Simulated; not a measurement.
# LaCuGa3, PBE: a self-consistent calculation at fixed positions

Program: an electronic-structure code (development build), plane waves with its own PAW datasets. The cell is a known structure type with other elements put in, then strained and with its atoms displaced. It was generated, and needn't be a real material.

## Input

Lengths are in Å, energies in eV and positions fractional. Keys for the starting density, mixing and convergence are left out.

```yaml
crystal:
  lattice:
    - [-0.030611, 4.326409, -0.034697]
    - [4.248276, -0.030611, 0.011918]
    - [2.093876, 2.191443, -5.42574]
  atoms:
    - { symbol: La, position: [0.17252, 0.117123, 0.700485] }
    - { symbol: Cu, position: [0.496144, 0.522585, 0.946007] }
    - { symbol: Ga, position: [0.823245, 0.413252, 0.25114] }
    - { symbol: Ga, position: [0.412213, 0.850204, 0.257375] }
    - { symbol: Ga, position: [0.753437, 0.777644, 0.511449] }
kpoints:
  mp_grid: { grid: [5, 5, 4], shift: [0.5, 0.5, 0.5] }
magnetization:
  spin_polarized: false
scf:
  occupations: { method: fermi_dirac }
  lower_state_search: "off"
hamiltonian:
  pseudopotentials: { kind: paw }
  xc: pbe
basis:
  ecutwfc: 420
```

## Result

- Free energy: -24226.2265 eV per cell, -4845.2453 eV per atom (its zero depends on the PAW datasets)
- Energy extrapolated to zero smearing: -24226.1978 eV per cell
- Valence electrons: 69
- k-points at the start of the run: 50
- Spin: not polarised

Electrons near each atom are the smooth valence density's integral over a sphere (radii in Å: La 1.40, Cu 1.40, Ga 1.40). The spheres may overlap, only waves up to 11 Å⁻¹ are summed, and the values aren't ionic charges.

| Atom | Electrons |
|---|---|
| La 1 | 8.25 |
| Cu 2 | 18.53 |
| Ga 3 | 12.14 |
| Ga 4 | 12.14 |
| Ga 5 | 12.36 |

Long-wave Fourier components of the smooth valence density, as its integral over the cell times exp(-iG·r), in electrons:

| h k l | d, Å | Re | Im |
|---|---|---|---|
| 0 0 1 | 5.414 | 2.01 | -8.80 |
| 1 0 1 | 4.039 | -7.73 | -7.47 |
| 1 0 0 | 3.995 | -17.5 | 8.61 |
| 0 1 0 | 3.962 | -12.6 | 11.6 |
| 0 1 1 | 3.947 | -13.2 | -5.46 |
| 1 -1 0 | 3.053 | 11.1 | 0.99 |
| 1 1 1 | 3.010 | 8.80 | 1.46 |
| 1 0 2 | 2.793 | -8.57 | -2.85 |
| 0 1 -1 | 2.758 | -18.9 | -6.42 |
| 1 0 -1 | 2.750 | -19.0 | -8.22 |
| 0 1 2 | 2.743 | -10.8 | -0.68 |
| 0 0 2 | 2.707 | -0.41 | 6.49 |
| 1 -1 1 | 2.676 | 2.71 | 24.1 |
| 1 -1 -1 | 2.642 | 5.08 | -21.7 |

This state isn't known to be the ground state.
